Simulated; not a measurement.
# NaBeH3, a composed functional: a self-consistent calculation at fixed positions

Program: an electronic-structure code (development build), plane waves with its own PAW datasets. The cell is strained, with displaced atoms. It was generated, and needn't be a real material.

## Input

Lengths are in Å, energies in eV and positions fractional. Keys for the starting density, mixing and convergence are left out.

```yaml
crystal:
  lattice:
    - [3.143032, 0.023537, 0.036436]
    - [0.023537, 3.110383, 0.004311]
    - [0.036436, 0.004311, 3.162832]
  atoms:
    - { symbol: Na, position: [0.498537, 0.570225, 0.467797] }
    - { symbol: Be, position: [0.977519, 0.987183, 0.000772] }
    - { symbol: H, position: [0.986798, 0.002124, 0.498797] }
    - { symbol: H, position: [0.45767, 0.009045, 0.00659] }
    - { symbol: H, position: [0.012718, 0.506272, 0.978191] }
kpoints:
  mp_grid: { grid: [6, 6, 6], shift: [0.5, 0.5, 0.0] }
magnetization:
  spin_polarized: false
scf:
  occupations: { method: fermi_dirac }
  lower_state_search: "off"
hamiltonian:
  pseudopotentials: { kind: paw }
  xc: { exchange: r2scan, correlation: pbesol }
basis:
  ecutwfc: 500
```

## Result

- Free energy: -1633.1541 eV per cell, -326.6308 eV per atom (its zero depends on the PAW datasets)
- Energy extrapolated to zero smearing: -1633.1541 eV per cell
- Valence electrons: 14
- k-points at the start of the run: 108
- Spin: not polarised

Electrons near each atom are the smooth valence density's integral over a sphere (radii in Å: Na 1.40, Be 1.31, H 0.66). The spheres may overlap, only waves up to 11 Å⁻¹ are summed, and the values aren't ionic charges.

| Atom | Electrons |
|---|---|
| Na 1 | 8.66 |
| Be 2 | 2.53 |
| H 3 | 0.77 |
| H 4 | 0.78 |
| H 5 | 0.77 |

Long-wave Fourier components of the smooth valence density, as its integral over the cell times exp(-iG·r), in electrons:

| h k l | d, Å | Re | Im |
|---|---|---|---|
| 0 0 1 | 3.162 | -5.26 | -1.32 |
| 1 0 0 | 3.142 | -5.37 | -0.18 |
| 0 1 0 | 3.110 | -4.73 | 2.97 |
| 1 0 1 | 2.255 | 5.20 | 1.06 |
| 1 1 0 | 2.227 | 4.75 | -2.37 |
| 0 1 1 | 2.220 | 5.09 | -1.43 |
| 0 1 -1 | 2.215 | 4.12 | -3.28 |
| 1 0 -1 | 2.204 | 5.13 | -1.43 |
| 1 -1 0 | 2.194 | 4.67 | 2.34 |
| 1 1 1 | 1.837 | -6.26 | 1.01 |
| 1 -1 1 | 1.815 | -5.28 | -3.25 |
| 1 1 -1 | 1.806 | -5.30 | 2.88 |
| 1 -1 -1 | 1.791 | -6.04 | -1.35 |
| 0 0 2 | 1.581 | 4.92 | 1.75 |

This state isn't known to be the ground state.
